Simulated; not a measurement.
# GeKC2O8, a composed functional: a self-consistent calculation at fixed positions

Program: an electronic-structure code (development build), plane waves with its own PAW datasets. The cell is a known structure type with other elements put in, then strained and with its atoms displaced. It was generated, and needn't be a real material.

## Input

Lengths are in Å, energies in eV and positions fractional. Keys for the starting density, mixing and convergence are left out.

```yaml
crystal:
  lattice:
    - [3.743268, 2.399511, -0.013214]
    - [3.726821, -2.373694, 0.008224]
    - [0.629455, 0.034621, -7.168261]
  atoms:
    - { symbol: Ge, position: [0.993162, 0.000368, 0.000852] }
    - { symbol: K, position: [0.983295, 0.985835, 0.519595] }
    - { symbol: C, position: [0.376452, 0.407885, 0.826822] }
    - { symbol: C, position: [0.634972, 0.600192, 0.194397] }
    - { symbol: O, position: [0.210558, 0.264399, 0.955034] }
    - { symbol: O, position: [0.779053, 0.769303, 0.04278] }
    - { symbol: O, position: [0.336334, 0.333395, 0.604177] }
    - { symbol: O, position: [0.679883, 0.668561, 0.382029] }
    - { symbol: O, position: [0.701455, 0.254114, 0.817145] }
    - { symbol: O, position: [0.798758, 0.266927, 0.144869] }
    - { symbol: O, position: [0.263658, 0.770947, 0.171657] }
    - { symbol: O, position: [0.246886, 0.767508, 0.814095] }
kpoints:
  mp_grid: { grid: [5, 5, 3], shift: [0.0, 0.5, 0.5] }
magnetization:
  spin_polarized: false
scf:
  occupations: { method: fermi_dirac }
  lower_state_search: "off"
hamiltonian:
  pseudopotentials: { kind: paw }
  xc: { exchange: r2scan, correlation: pbe }
basis:
  ecutwfc: 500
```

## Result

- Free energy: -10882.5198 eV per cell, -906.8767 eV per atom (its zero depends on the PAW datasets)
- Energy extrapolated to zero smearing: -10882.3403 eV per cell
- Valence electrons: 79
- k-points at the start of the run: 38
- Spin: not polarised

Electrons near each atom are the smooth valence density's integral over a sphere (radii in Å: Ge 1.40, K 1.40, C 1.06, O 0.95). The spheres may overlap, only waves up to 11 Å⁻¹ are summed, and the values aren't ionic charges.

| Atom | Electrons |
|---|---|
| Ge 1 | 17.08 |
| K 2 | 7.94 |
| C 3 | 5.06 |
| C 4 | 4.70 |
| O 5 | 5.87 |
| O 6 | 5.89 |
| O 7 | 5.40 |
| O 8 | 5.62 |
| O 9 | 6.00 |
| O 10 | 6.19 |
| O 11 | 5.85 |
| O 12 | 5.92 |

Long-wave Fourier components of the smooth valence density, as its integral over the cell times exp(-iG·r), in electrons:

| h k l | d, Å | Re | Im |
|---|---|---|---|
| 0 0 1 | 7.168 | 20.6 | 1.31 |
| 1 0 0 | 4.029 | 10.6 | 1.13 |
| 0 1 0 | 4.006 | 8.63 | 0.67 |
| 1 1 0 | 3.720 | 21.3 | 0.39 |
| 1 0 1 | 3.598 | 19.6 | -1.11 |
| 0 0 2 | 3.584 | 12.3 | -2.45 |
| 0 1 1 | 3.558 | 17.7 | -0.52 |
| 0 1 -1 | 3.439 | -3.53 | -1.96 |
| 1 0 -1 | 3.432 | -1.56 | 1.83 |
| 1 1 1 | 3.428 | -3.40 | 0.74 |
| 1 1 -1 | 3.189 | 19.4 | -3.49 |
| 1 0 2 | 2.754 | 16.0 | -1.21 |
| 0 1 2 | 2.726 | 12.5 | -3.58 |
| 1 1 2 | 2.703 | -0.70 | 0.30 |

This state isn't known to be the ground state.
